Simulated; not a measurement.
# NbP, PBE +U: a self-consistent calculation at fixed positions

Program: an electronic-structure code (development build), plane waves with its own PAW datasets. The cell is a known structure type with other elements put in, at an estimated volume. It was generated, and needn't be a real material.

## Input

Lengths are in Å, energies in eV and positions fractional. Keys for the starting density, mixing and convergence are left out.

```yaml
crystal:
  lattice:
    - [0.0, 2.57873492, 2.57873492]
    - [2.57873492, 0.0, 2.57873492]
    - [2.57873492, 2.57873492, 0.0]
  atoms:
    - { symbol: Nb, position: [0.0, 0.0, 0.0], spin: 1.0 }
    - { symbol: P, position: [0.5, 0.5, 0.5] }
kpoints:
  mp_grid: { grid: [6, 6, 6], shift: [0.0, 0.0, 0.0] }
magnetization:
  spin_polarized: true
scf:
  occupations: { method: fermi_dirac }
hamiltonian:
  pseudopotentials: { kind: paw }
  xc: pbe
  hubbard:
    projectors: all-electron-ortho-atomic
    sites: [{ species: Nb, l: d, u_eff: 1.52 }]
basis:
  ecutwfc: 420
```

## Result

- Free energy: -5307.3290 eV per cell, -2653.6645 eV per atom (its zero depends on the PAW datasets)
- Valence electrons: 18
- Spin: collinear
- Total spin moment of the cell: about 0.4 μB

Electrons near each atom are the smooth valence density's integral over a sphere (radii in Å: Nb 1.40, P 1.39). The spheres may overlap, only waves up to 11 Å⁻¹ are summed, and the values aren't ionic charges. The spin moments are the program's own, from other spheres that don't overlap.

| Atom | Electrons | Spin moment, μB |
|---|---|---|
| Nb 1 | 11.35 | 0.29 |
| P 2 | 4.92 | -0.01 |

Eigenvalues of the Hubbard occupation matrices (spin up; spin down):

- Nb 1 4d: 0.48 0.48 0.48 0.48 0.48; 0.37 0.37 0.37 0.43 0.43

Long-wave Fourier components of the smooth valence density, as its integral over the cell times exp(-iG·r), in electrons:

| h k l | d, Å | Re | Im |
|---|---|---|---|
| 0 0 1 | 2.978 | 4.91 | 0.00 |
| 0 1 0 | 2.978 | 4.91 | 0.00 |
| 1 0 0 | 2.978 | 4.91 | 0.00 |
| 1 1 1 | 2.978 | 4.91 | 0.00 |
| 0 1 1 | 2.579 | 6.77 | 0.00 |
| 1 0 1 | 2.579 | 6.77 | 0.00 |
| 1 1 0 | 2.579 | 6.77 | 0.00 |
| 0 1 -1 | 1.823 | 3.15 | 0.00 |
| 1 0 -1 | 1.823 | 3.15 | 0.00 |
| 1 1 2 | 1.823 | 3.15 | 0.00 |
| 1 2 1 | 1.823 | 3.15 | 0.00 |
| 1 -1 0 | 1.823 | 3.15 | 0.00 |
| 2 1 1 | 1.823 | 3.15 | 0.00 |
| 0 1 2 | 1.555 | 2.22 | 0.00 |

This state isn't known to be the ground state.
